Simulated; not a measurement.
# SiFe3C, a composed functional: a self-consistent calculation at fixed positions

Program: an electronic-structure code (development build), plane waves with its own PAW datasets. The cell is a known structure type with other elements put in, at an estimated volume. It was generated, and needn't be a real material.

## Input

Lengths are in Å, energies in eV and positions fractional. Keys for the starting density, mixing and convergence are left out.

```yaml
crystal:
  lattice:
    - [3.714794, 0.0, 0.0]
    - [0.0, 3.714794, 0.0]
    - [0.0, 0.0, 3.714794]
  atoms:
    - { symbol: Si, position: [0.0, 0.0, 0.0], spin: 0.0 }
    - { symbol: Fe, position: [0.0, 0.5, 0.5], spin: 4.0 }
    - { symbol: Fe, position: [0.5, 0.0, 0.5], spin: 4.0 }
    - { symbol: Fe, position: [0.5, 0.5, 0.0], spin: 4.0 }
    - { symbol: C, position: [0.5, 0.5, 0.5], spin: 0.0 }
kpoints:
  mp_grid: { grid: [5, 5, 5], shift: [0, 0, 0] }
magnetization:
  spin_polarized: true
scf:
  occupations: { method: fermi_dirac, width: 0.0886 }
hamiltonian:
  pseudopotentials: { kind: paw }
  xc:
    exchange: pbe
    correlation: pbe
    exx: [{ coeff: 0.38, omega: 0.471 }, { coeff: 0.034 }]
basis:
  ecutwfc: 420
```

## Result

- Free energy: -14321.5698 eV per cell, -2864.3140 eV per atom (its zero depends on the PAW datasets)
- Energy extrapolated to zero smearing: -14321.5615 eV per cell
- Valence electrons: 56
- k-points at the start of the run: 10
- Spin: collinear
- Total spin moment of the cell: about 1.9 μB

Electrons near each atom are the smooth valence density's integral over a sphere (radii in Å: Si 1.40, Fe 1.40, C 1.06). The spheres may overlap, only waves up to 11 Å⁻¹ are summed, and the values aren't ionic charges. The spin moments are the program's own, from other spheres that don't overlap.

| Atom | Electrons | Spin moment, μB |
|---|---|---|
| Si 1 | 3.52 | -0.17 |
| Fe 2 | 16.62 | 2.42 |
| Fe 3 | 16.55 | -2.77 |
| Fe 4 | 16.62 | 2.42 |
| C 5 | 4.62 | -0.09 |

Long-wave Fourier components of the smooth valence density, as its integral over the cell times exp(-iG·r), in electrons:

| h k l | d, Å | Re | Im |
|---|---|---|---|
| 0 0 1 | 3.715 | -13.8 | 0.00 |
| 0 1 0 | 3.715 | -13.9 | 0.00 |
| 1 0 0 | 3.715 | -13.8 | 0.00 |
| 0 1 1 | 2.627 | -7.82 | 0.00 |
| 0 1 -1 | 2.627 | -7.82 | 0.00 |
| 1 0 1 | 2.627 | -7.84 | 0.00 |
| 1 0 -1 | 2.627 | -7.84 | 0.00 |
| 1 1 0 | 2.627 | -7.82 | 0.00 |
| 1 -1 0 | 2.627 | -7.82 | 0.00 |
| 1 1 1 | 2.145 | 25.5 | 0.00 |
| 1 1 -1 | 2.145 | 25.5 | 0.00 |
| 1 -1 1 | 2.145 | 25.5 | 0.00 |
| 1 -1 -1 | 2.145 | 25.5 | 0.00 |
| 0 0 2 | 1.857 | 24.2 | 0.00 |

This state isn't known to be the ground state.
